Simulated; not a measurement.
# O8Ga2P2, a composed functional: a self-consistent calculation at fixed positions

Program: an electronic-structure code (development build), plane waves with its own PAW datasets. The cell is strained, with displaced atoms. It was generated, and needn't be a real material. It carries a charge of -2 e.

## Input

Lengths are in Å, energies in eV and positions fractional. Keys for the starting density, mixing and convergence are left out.

```yaml
crystal:
  lattice:
    - [3.57627, 3.600052, 0.000996]
    - [3.571478, -3.595242, -0.030503]
    - [0.029041, -0.031114, -6.963187]
  atoms:
    - { symbol: O, position: [0.234086, 0.170591, 0.811666] }
    - { symbol: O, position: [0.779192, 0.827831, 0.319273] }
    - { symbol: O, position: [0.178099, 0.217309, 0.198578] }
    - { symbol: O, position: [0.826868, 0.766619, 0.694618] }
    - { symbol: O, position: [0.616398, 0.258958, 0.037323] }
    - { symbol: O, position: [0.390917, 0.715293, 0.529366] }
    - { symbol: O, position: [0.265951, 0.629487, 0.972501] }
    - { symbol: O, position: [0.736887, 0.388277, 0.467633] }
    - { symbol: Ga, position: [0.180683, 0.809035, 0.764091] }
    - { symbol: Ga, position: [0.803084, 0.189682, 0.257501] }
    - { symbol: P, position: [0.335914, 0.307333, 0.003768] }
    - { symbol: P, position: [0.690503, 0.676226, 0.50128] }
kpoints:
  mp_grid: { grid: [4, 4, 3], shift: [0.0, 0.5, 0.5] }
magnetization:
  spin_polarized: false
scf:
  occupations: { method: fermi_dirac }
  lower_state_search: "off"
hamiltonian:
  pseudopotentials: { kind: paw }
  xc:
    exchange: { pbe: { weight: 1.0, kappa: 0.637, mu: 0.1998 } }
    correlation: lda
total_charge: -2
basis:
  ecutwfc: 420
```

## Result

- Free energy: -13720.0833 eV per cell, -1143.3403 eV per atom (its zero depends on the PAW datasets)
- Energy extrapolated to zero smearing: -13720.0348 eV per cell
- Valence electrons: 86
- k-points at the start of the run: 24
- Spin: not polarised

Electrons near each atom are the smooth valence density's integral over a sphere (radii in Å: O 0.95, Ga 1.40, P 1.39). The spheres may overlap, only waves up to 11 Å⁻¹ are summed, and the values aren't ionic charges.

| Atom | Electrons |
|---|---|
| O 1 | 5.90 |
| O 2 | 5.98 |
| O 3 | 5.85 |
| O 4 | 5.93 |
| O 5 | 6.07 |
| O 6 | 5.94 |
| O 7 | 5.89 |
| O 8 | 6.04 |
| Ga 9 | 13.21 |
| Ga 10 | 13.21 |
| P 11 | 8.90 |
| P 12 | 9.79 |

Long-wave Fourier components of the smooth valence density, as the integral over the cell of the density times exp(-iG·r), in electrons:

| h k l | d, Å | Re | Im |
|---|---|---|---|
| 0 0 1 | 6.963 | 0.04 | -0.49 |
| 1 0 0 | 5.074 | 2.59 | 0.61 |
| 0 1 0 | 5.067 | 2.94 | 0.38 |
| 0 1 1 | 4.121 | -22.3 | -13.9 |
| 1 0 -1 | 4.101 | -23.2 | -17.4 |
| 1 0 1 | 4.100 | 22.6 | -15.7 |
| 0 1 -1 | 4.074 | 25.5 | -12.9 |
| 1 -1 0 | 3.598 | -2.77 | -2.00 |
| 1 1 0 | 3.574 | 15.6 | 1.08 |
| 0 0 2 | 3.481 | -11.4 | 3.17 |
| 1 -1 -1 | 3.208 | -17.1 | -2.47 |
| 1 1 1 | 3.190 | 0.65 | 10.2 |
| 1 -1 1 | 3.185 | 13.6 | -1.14 |
| 1 1 -1 | 3.169 | 0.76 | 11.3 |

This state isn't known to be the ground state.
